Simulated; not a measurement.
# Mg2Ge2Eu, r2SCAN: a self-consistent calculation at fixed positions

Program: an electronic-structure code (development build), plane waves with its own PAW datasets. The cell is a known structure type with other elements put in, at an estimated volume. It was generated, and needn't be a real material.

## Input

Lengths are in Å, energies in eV and positions fractional. Keys for the starting density, mixing and convergence are left out.

```yaml
crystal:
  lattice:
    - [4.401756, 0.0, 0.0]
    - [-2.200878, 3.812033, 0.0]
    - [0.0, 0.0, 7.241568]
  atoms:
    - { symbol: Mg, position: [0.3333, 0.6667, 0.6308] }
    - { symbol: Mg, position: [0.6667, 0.3333, 0.3692] }
    - { symbol: Ge, position: [0.6667, 0.3333, 0.7471] }
    - { symbol: Ge, position: [0.3333, 0.6667, 0.2529] }
    - { symbol: Eu, position: [0.0, 0.0, 0.0] }
kpoints:
  mp_grid: { grid: [5, 5, 3], shift: [0.0, 0.0, 0.0] }
magnetization:
  spin_polarized: false
scf:
  occupations: { method: fermi_dirac }
hamiltonian:
  pseudopotentials: { kind: paw }
  xc: r2scan
basis:
  ecutwfc: 500
```

## Result

- Free energy: -21233.8105 eV per cell, -4246.7621 eV per atom (its zero depends on the PAW datasets)
- Energy extrapolated to zero smearing: -21233.7432 eV per cell
- Valence electrons: 65
- k-points at the start of the run: 24
- Spin: not polarised

Electrons near each atom are the smooth valence density's integral over a sphere (radii in Å: Mg 1.40, Ge 1.40, Eu 1.40). The spheres may overlap, only waves up to 11 Å⁻¹ are summed, and the values aren't ionic charges.

| Atom | Electrons |
|---|---|
| Mg 1 | 8.98 |
| Mg 2 | 8.98 |
| Ge 3 | 13.04 |
| Ge 4 | 13.04 |
| Eu 5 | 14.65 |

Long-wave Fourier components of the smooth valence density, as its integral over the cell times exp(-iG·r), in electrons:

| h k l | d, Å | Re | Im |
|---|---|---|---|
| 0 0 1 | 7.242 | 2.01 | 0.00 |
| 0 1 0 | 3.812 | -7.36 | 0.00 |
| 1 0 0 | 3.812 | -7.36 | 0.00 |
| 1 -1 0 | 3.812 | -7.38 | 0.00 |
| 0 0 2 | 3.621 | -11.5 | 0.00 |
| 0 1 1 | 3.373 | 24.3 | 0.00 |
| 0 1 -1 | 3.373 | 7.17 | 0.00 |
| 1 0 1 | 3.373 | 7.17 | 0.00 |
| 1 0 -1 | 3.373 | 24.3 | 0.00 |
| 1 -1 1 | 3.373 | 24.3 | 0.00 |
| 1 -1 -1 | 3.373 | 7.18 | 0.00 |
| 0 1 2 | 2.625 | 28.7 | 0.00 |
| 0 1 -2 | 2.625 | 6.84 | 0.00 |
| 1 0 2 | 2.625 | 6.84 | 0.00 |

A later search on this cell and these settings reached a state 1.7 meV per atom lower, so the state above isn't the ground state.
